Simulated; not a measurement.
# Bi2YbIO4, PBE: a self-consistent calculation at fixed positions

Program: an electronic-structure code (development build), plane waves with its own PAW datasets. The cell is a known structure type with other elements put in, then strained and with its atoms displaced. It was generated, and needn't be a real material.

## Input

Lengths are in Å, energies in eV and positions fractional. Keys for the starting density, mixing and convergence are left out.

```yaml
crystal:
  lattice:
    - [3.876608, 0.000126, -0.019921]
    - [0.000126, 3.836648, 0.025859]
    - [-0.04882, 0.063372, 9.45489]
  atoms:
    - { symbol: Bi, position: [0.504589, 0.535567, 0.735887] }
    - { symbol: Bi, position: [0.501971, 0.492794, 0.245985] }
    - { symbol: Yb, position: [0.016301, 0.013599, 0.997328] }
    - { symbol: I, position: [0.983998, 0.020338, 0.498792] }
    - { symbol: O, position: [0.488486, 0.002615, 0.852345] }
    - { symbol: O, position: [0.014381, 0.483632, 0.855772] }
    - { symbol: O, position: [0.489395, 0.020588, 0.137406] }
    - { symbol: O, position: [0.989074, 0.474114, 0.15205] }
kpoints:
  mp_grid: { grid: [5, 5, 2], shift: [0.0, 0.0, 0.0] }
magnetization:
  spin_polarized: false
scf:
  occupations: { method: fermi_dirac }
  lower_state_search: "off"
hamiltonian:
  pseudopotentials: { kind: paw }
  xc: pbe
basis:
  ecutwfc: 420
```

## Result

- Free energy: -48373.8472 eV per cell, -6046.7309 eV per atom (its zero depends on the PAW datasets)
- Energy extrapolated to zero smearing: -48373.7069 eV per cell
- Valence electrons: 95
- k-points at the start of the run: 26
- Spin: not polarised

Electrons near each atom are the smooth valence density's integral over a sphere (radii in Å: Bi 1.40, Yb 1.40, I 1.40, O 0.95). The spheres may overlap, only waves up to 11 Å⁻¹ are summed, and the values aren't ionic charges.

| Atom | Electrons |
|---|---|
| Bi 1 | 12.78 |
| Bi 2 | 12.93 |
| Yb 3 | 22.11 |
| I 4 | 15.13 |
| O 5 | 5.71 |
| O 6 | 5.69 |
| O 7 | 5.75 |
| O 8 | 5.75 |

Long-wave Fourier components of the smooth valence density, as its integral over the cell times exp(-iG·r), in electrons:

| h k l | d, Å | Re | Im |
|---|---|---|---|
| 0 0 1 | 9.454 | 20.2 | 0.28 |
| 0 0 2 | 4.727 | 6.09 | -1.60 |
| 1 0 0 | 3.877 | 11.2 | -1.10 |
| 0 1 0 | 3.836 | 11.4 | -3.52 |
| 1 0 -1 | 3.600 | 6.22 | -3.44 |
| 1 0 1 | 3.574 | 7.31 | -3.63 |
| 0 1 1 | 3.572 | 4.32 | -0.67 |
| 0 1 -1 | 3.538 | 10.4 | -2.31 |
| 0 0 3 | 3.151 | -9.18 | 0.76 |
| 1 0 -2 | 3.013 | 40.6 | -3.54 |
| 0 1 2 | 2.999 | 41.9 | -1.39 |
| 1 0 2 | 2.982 | 41.9 | 1.86 |
| 0 1 -2 | 2.959 | 42.3 | -5.67 |
| 1 1 0 | 2.727 | 21.4 | -5.68 |

This state isn't known to be the ground state.
